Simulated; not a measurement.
# As2PrNa5, r2SCAN: a self-consistent calculation at fixed positions

Program: an electronic-structure code (development build), plane waves with its own PAW datasets. The cell is a crystal's, with a point defect. It was generated, and needn't be a real material.

## Input

Lengths are in Å, energies in eV and positions fractional. Keys for the starting density, mixing and convergence are left out.

```yaml
crystal:
  lattice:
    - [4.979257, 0.137479, 0.117672]
    - [-2.370568, 4.3951, -0.057526]
    - [0.207731, 0.002672, 9.104516]
  atoms:
    - { symbol: As, position: [0.259462, 0.635191, 0.247072] }
    - { symbol: As, position: [0.614583, 0.26789, 0.790012] }
    - { symbol: Pr, position: [0.023914, 0.064832, 0.255993] }
    - { symbol: Na, position: [0.032044, 0.01808, 0.72406] }
    - { symbol: Na, position: [0.313923, 0.658314, 0.599905] }
    - { symbol: Na, position: [0.705987, 0.348404, 0.089003] }
    - { symbol: Na, position: [0.313923, 0.613601, 0.910099] }
    - { symbol: Na, position: [0.71639, 0.390394, 0.416892] }
kpoints:
  mp_grid: { grid: [4, 4, 2], shift: [0.5, 0.0, 0.5] }
magnetization:
  spin_polarized: false
scf:
  occupations: { method: fermi_dirac }
  lower_state_search: standard
hamiltonian:
  pseudopotentials: { kind: paw }
  xc: r2scan
basis:
  ecutwfc: 500
```

## Result

- Free energy: -24121.5817 eV per cell, -3015.1977 eV per atom (its zero depends on the PAW datasets)
- Energy extrapolated to zero smearing: -24121.3608 eV per cell
- Valence electrons: 88
- k-points at the start of the run: 16
- Spin: not polarised

Electrons near each atom are the smooth valence density's integral over a sphere (radii in Å: As 1.40, Pr 1.40, Na 1.40). The spheres may overlap, only waves up to 11 Å⁻¹ are summed, and the values aren't ionic charges.

| Atom | Electrons |
|---|---|
| As 1 | 14.29 |
| As 2 | 14.00 |
| Pr 3 | 10.59 |
| Na 4 | 8.34 |
| Na 5 | 8.25 |
| Na 6 | 8.40 |
| Na 7 | 8.30 |
| Na 8 | 8.36 |

Long-wave Fourier components of the smooth valence density, as its integral over the cell times exp(-iG·r), in electrons:

| h k l | d, Å | Re | Im |
|---|---|---|---|
| 0 0 1 | 9.097 | 2.15 | -2.71 |
| 0 0 2 | 4.548 | -26.7 | 3.28 |
| 0 1 0 | 4.459 | -14.4 | -7.14 |
| 1 0 0 | 4.445 | -3.91 | -6.30 |
| 1 -1 0 | 4.244 | -14.9 | 0.81 |
| 1 0 1 | 4.060 | -8.77 | -8.57 |
| 0 1 -1 | 4.006 | -8.63 | -11.0 |
| 0 1 1 | 4.002 | 4.34 | 2.04 |
| 1 0 -1 | 3.931 | 0.14 | 11.4 |
| 1 -1 1 | 3.907 | 3.86 | 1.77 |
| 1 -1 -1 | 3.788 | -9.42 | -2.78 |
| 1 0 2 | 3.246 | -12.7 | 3.39 |
| 0 1 -2 | 3.186 | -17.0 | 7.63 |
| 0 1 2 | 3.182 | -6.29 | -0.72 |

This state isn't known to be the ground state.
